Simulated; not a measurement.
# CoB2Os3, BLYP: a self-consistent calculation at fixed positions

Program: an electronic-structure code (development build), plane waves with its own PAW datasets. The cell is a known structure type with other elements put in, at an estimated volume. It was generated, and needn't be a real material.

## Input

Lengths are in Å, energies in eV and positions fractional. Keys for the starting density, mixing and convergence are left out.

```yaml
crystal:
  lattice:
    - [5.243071, 0.0, 0.0]
    - [-2.621536, 4.540634, 0.0]
    - [0.0, 0.0, 2.825164]
  atoms:
    - { symbol: Co, position: [0.0, 0.0, 0.0] }
    - { symbol: B, position: [0.3333, 0.6667, 0.0] }
    - { symbol: B, position: [0.6666, 0.3333, 0.0] }
    - { symbol: Os, position: [0.5, 0.0, 0.5] }
    - { symbol: Os, position: [0.5, 0.5, 0.5] }
    - { symbol: Os, position: [0.0, 0.5, 0.5] }
kpoints:
  mp_grid: { grid: [4, 4, 6], shift: [0.0, 0.0, 0.0] }
magnetization:
  spin_polarized: false
scf:
  occupations: { method: fermi_dirac }
  lower_state_search: "off"
hamiltonian:
  pseudopotentials: { kind: paw }
  xc: blyp
basis:
  ecutwfc: 420
```

## Result

- Free energy: -39670.8611 eV per cell, -6611.8102 eV per atom (its zero depends on the PAW datasets)
- Energy extrapolated to zero smearing: -39670.7464 eV per cell
- Valence electrons: 71
- k-points at the start of the run: 28
- Spin: not polarised

Electrons near each atom are the smooth valence density's integral over a sphere (radii in Å: Co 1.39, B 1.15, Os 1.40). The spheres may overlap, only waves up to 11 Å⁻¹ are summed, and the values aren't ionic charges.

| Atom | Electrons |
|---|---|
| Co 1 | 16.30 |
| B 2 | 3.96 |
| B 3 | 3.96 |
| Os 4 | 15.64 |
| Os 5 | 15.63 |
| Os 6 | 15.63 |

Long-wave Fourier components of the smooth valence density, as its integral over the cell times exp(-iG·r), in electrons:

| h k l | d, Å | Re | Im |
|---|---|---|---|
| 0 1 0 | 4.541 | 0.29 | 0.00 |
| 1 0 0 | 4.541 | 0.29 | 0.00 |
| 1 -1 0 | 4.541 | 0.29 | 0.00 |
| 0 0 1 | 2.825 | -10.8 | 0.00 |
| 1 -2 0 | 2.622 | 6.14 | 0.00 |
| 1 1 0 | 2.622 | 6.14 | 0.00 |
| 2 -1 0 | 2.622 | 6.14 | 0.00 |
| 0 1 1 | 2.399 | 16.9 | 0.00 |
| 0 1 -1 | 2.399 | 16.9 | 0.00 |
| 1 0 1 | 2.399 | 16.9 | 0.00 |
| 1 0 -1 | 2.399 | 16.9 | 0.00 |
| 1 -1 1 | 2.399 | 16.9 | 0.00 |
| 1 -1 -1 | 2.399 | 16.9 | 0.00 |
| 0 2 0 | 2.270 | 28.9 | 0.00 |

This state isn't known to be the ground state.
